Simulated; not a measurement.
# IrMn3N, PBE: a self-consistent calculation at fixed positions

Program: an electronic-structure code (development build), plane waves with its own PAW datasets. The cell matches entry 1009040 of the Crystallography Open Database, at 1.030 times its volume per atom.

## Input

Lengths are in Å, energies in eV and positions fractional. Keys for the starting density, mixing and convergence are left out.

```yaml
crystal:
  lattice:
    - [3.951293, 0.0, 0.0]
    - [0.0, 3.951293, 0.0]
    - [0.0, 0.0, 3.951293]
  atoms:
    - { symbol: Ir, position: [0.0, 0.0, 0.0] }
    - { symbol: Mn, position: [0.0, 0.5, 0.5] }
    - { symbol: Mn, position: [0.5, 0.0, 0.5] }
    - { symbol: Mn, position: [0.5, 0.5, 0.0] }
    - { symbol: "N", position: [0.5, 0.5, 0.5] }
kpoints:
  mp_grid: { grid: [5, 5, 5], shift: [0.5, 0.5, 0.5] }
magnetization:
  spin_polarized: false
scf:
  occupations: { method: fermi_dirac }
  lower_state_search: "off"
hamiltonian:
  pseudopotentials: { kind: paw }
  xc: pbe
basis:
  ecutwfc: 420
```

## Result

- Free energy: -24015.6931 eV per cell, -4803.1386 eV per atom (its zero depends on the PAW datasets)
- Energy extrapolated to zero smearing: -24015.5576 eV per cell
- Valence electrons: 67
- k-points at the start of the run: 10
- Spin: not polarised

Electrons near each atom are the smooth valence density's integral over a sphere (radii in Å: Ir 1.40, Mn 1.40, N 1.02). The spheres may overlap, only waves up to 11 Å⁻¹ are summed, and the values aren't ionic charges.

| Atom | Electrons |
|---|---|
| Ir 1 | 15.80 |
| Mn 2 | 14.86 |
| Mn 3 | 14.86 |
| Mn 4 | 14.86 |
| N 5 | 5.09 |

Long-wave Fourier components of the smooth valence density, as its integral over the cell times exp(-iG·r), in electrons:

| h k l | d, Å | Re | Im |
|---|---|---|---|
| 0 0 1 | 3.951 | -3.49 | 0.00 |
| 0 1 0 | 3.951 | -3.49 | 0.00 |
| 1 0 0 | 3.951 | -3.49 | 0.00 |
| 0 1 1 | 2.794 | 2.36 | 0.00 |
| 0 1 -1 | 2.794 | 2.36 | 0.00 |
| 1 0 1 | 2.794 | 2.36 | 0.00 |
| 1 0 -1 | 2.794 | 2.36 | 0.00 |
| 1 1 0 | 2.794 | 2.36 | 0.00 |
| 1 -1 0 | 2.794 | 2.36 | 0.00 |
| 1 1 1 | 2.281 | 29.8 | 0.00 |
| 1 1 -1 | 2.281 | 29.8 | 0.00 |
| 1 -1 1 | 2.281 | 29.8 | 0.00 |
| 1 -1 -1 | 2.281 | 29.8 | 0.00 |
| 0 0 2 | 1.976 | 29.6 | 0.00 |

This state isn't known to be the ground state.
